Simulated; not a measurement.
# Ta2N4, LDA: a self-consistent calculation at fixed positions

Program: an electronic-structure code (development build), plane waves with its own PAW datasets. The cell is a known structure type with other elements put in, at an estimated volume. It was generated, and needn't be a real material.

## Input

Lengths are in Å, energies in eV and positions fractional. Keys for the starting density, mixing and convergence are left out.

```yaml
crystal:
  lattice:
    - [0.0, 3.291086, 3.291086]
    - [3.291086, 0.0, 3.291086]
    - [3.291086, 3.291086, 0.0]
  atoms:
    - { symbol: Ta, position: [0.0, 0.0, 0.0] }
    - { symbol: Ta, position: [0.25, 0.25, 0.25] }
    - { symbol: "N", position: [0.625, 0.625, 0.625] }
    - { symbol: "N", position: [0.125, 0.625, 0.625] }
    - { symbol: "N", position: [0.625, 0.625, 0.125] }
    - { symbol: "N", position: [0.625, 0.125, 0.625] }
kpoints:
  mp_grid: { grid: [5, 5, 5], shift: [0.0, 0.0, 0.0] }
magnetization:
  spin_polarized: false
scf:
  occupations: { method: fermi_dirac }
  lower_state_search: "off"
hamiltonian:
  pseudopotentials: { kind: paw }
  xc: lda
basis:
  ecutwfc: 420
```

## Result

- Free energy: -20847.3083 eV per cell, -3474.5514 eV per atom (its zero depends on the PAW datasets)
- Energy extrapolated to zero smearing: -20847.2242 eV per cell
- Valence electrons: 46
- k-points at the start of the run: 10
- Spin: not polarised

Electrons near each atom are the smooth valence density's integral over a sphere (radii in Å: Ta 1.40, N 1.02). The spheres may overlap, only waves up to 11 Å⁻¹ are summed, and the values aren't ionic charges.

| Atom | Electrons |
|---|---|
| Ta 1 | 11.00 |
| Ta 2 | 11.00 |
| N 3 | 4.33 |
| N 4 | 4.33 |
| N 5 | 4.33 |
| N 6 | 4.33 |

Long-wave Fourier components of the smooth valence density, as its integral over the cell times exp(-iG·r), in electrons:

| h k l | d, Å | Re | Im |
|---|---|---|---|
| 0 0 1 | 3.800 | 2.81 | -2.81 |
| 0 1 0 | 3.800 | 2.81 | -2.81 |
| 1 0 0 | 3.800 | 2.81 | -2.81 |
| 1 1 1 | 3.800 | 2.81 | 2.81 |
| 0 1 -1 | 2.327 | 9.04 | 0.00 |
| 1 0 -1 | 2.327 | 9.04 | 0.00 |
| 1 1 2 | 2.327 | 9.04 | 0.00 |
| 1 -1 0 | 2.327 | 9.04 | 0.00 |
| 1 2 1 | 2.327 | 9.04 | 0.00 |
| 2 1 1 | 2.327 | 9.04 | 0.00 |
| 0 1 2 | 1.985 | 6.07 | 6.07 |
| 0 2 1 | 1.985 | 6.07 | 6.07 |
| 1 0 2 | 1.985 | 6.07 | 6.07 |
| 1 1 -1 | 1.985 | 6.07 | -6.07 |

This state isn't known to be the ground state.
